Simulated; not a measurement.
# Ni2Tl2F6Be2Li2P2, r2SCAN: a self-consistent calculation at fixed positions

Program: an electronic-structure code (development build), plane waves with its own PAW datasets. The cell is a stack of two films. It was generated, and needn't be a real material.

## Input

Lengths are in Å, energies in eV and positions fractional. Keys for the starting density, mixing and convergence are left out.

```yaml
crystal:
  lattice:
    - [6.014844, -0.040745, -0.007291]
    - [-0.03435, 5.043705, 0.002836]
    - [-0.010464, 0.004828, 8.519011]
  atoms:
    - { symbol: Ni, position: [0.482023, 0.135564, 0.273553] }
    - { symbol: Ni, position: [0.483969, 0.661428, 0.286426] }
    - { symbol: Tl, position: [0.977958, 0.838797, 0.478523] }
    - { symbol: Tl, position: [0.987851, 0.372052, 0.110637] }
    - { symbol: F, position: [0.262906, 0.380128, 0.212153] }
    - { symbol: F, position: [0.284787, 0.861667, 0.344033] }
    - { symbol: F, position: [0.481747, 0.368671, 0.456207] }
    - { symbol: F, position: [0.72117, 0.864146, 0.356479] }
    - { symbol: F, position: [0.672197, 0.364358, 0.210419] }
    - { symbol: F, position: [0.480876, 0.845759, 0.127507] }
    - { symbol: Be, position: [0.314513, 0.282096, 0.708484] }
    - { symbol: Be, position: [0.302456, 0.78467, 0.710947] }
    - { symbol: Li, position: [0.978636, 0.544173, 0.863391] }
    - { symbol: Li, position: [0.665943, 0.031555, 0.866817] }
    - { symbol: P, position: [0.544083, 0.498563, 0.876505] }
    - { symbol: P, position: [0.083216, 0.019348, 0.846456] }
kpoints:
  mp_grid: { grid: [3, 4, 2], shift: [0.5, 0.0, 0.0] }
magnetization:
  spin_polarized: false
scf:
  occupations: { method: fermi_dirac }
  lower_state_search: "off"
hamiltonian:
  pseudopotentials: { kind: paw }
  xc: r2scan
basis:
  ecutwfc: 500
```

## Result

- Free energy: -41571.5964 eV per cell, -2598.2248 eV per atom (its zero depends on the PAW datasets)
- Energy extrapolated to zero smearing: -41571.4163 eV per cell
- Valence electrons: 124
- k-points at the start of the run: 14
- Spin: not polarised

Electrons near each atom are the smooth valence density's integral over a sphere (radii in Å: Ni 1.38, Tl 1.40, F 0.96, Be 1.31, Li 1.40, P 1.39). The spheres may overlap, only waves up to 11 Å⁻¹ are summed, and the values aren't ionic charges.

| Atom | Electrons |
|---|---|
| Ni 1 | 18.91 |
| Ni 2 | 19.81 |
| Tl 3 | 11.59 |
| Tl 4 | 11.72 |
| F 5 | 6.91 |
| F 6 | 6.93 |
| F 7 | 6.72 |
| F 8 | 6.90 |
| F 9 | 6.89 |
| F 10 | 6.88 |
| Be 11 | 1.60 |
| Be 12 | 1.65 |
| Li 13 | 3.00 |
| Li 14 | 2.66 |
| P 15 | 4.30 |
| P 16 | 4.50 |

Long-wave Fourier components of the smooth valence density, as its integral over the cell times exp(-iG·r), in electrons:

| h k l | d, Å | Re | Im |
|---|---|---|---|
| 0 0 1 | 8.519 | -7.01 | -59.5 |
| 1 0 0 | 6.014 | -31.0 | -4.50 |
| 0 1 0 | 5.043 | -0.95 | 3.64 |
| 1 0 -1 | 4.919 | 9.68 | -34.2 |
| 1 0 1 | 4.908 | 3.13 | 36.6 |
| 0 1 1 | 4.342 | -10.6 | -11.9 |
| 0 1 -1 | 4.338 | -9.85 | -16.2 |
| 0 0 2 | 4.260 | -30.8 | 17.1 |
| 1 -1 0 | 3.891 | 0.37 | -0.29 |
| 1 1 0 | 3.839 | -0.29 | 0.62 |
| 1 -1 -1 | 3.542 | -21.3 | 6.45 |
| 1 -1 1 | 3.536 | -8.69 | 20.7 |
| 1 1 -1 | 3.501 | -5.02 | -23.7 |
| 1 1 1 | 3.499 | -15.4 | -11.2 |

This state isn't known to be the ground state.
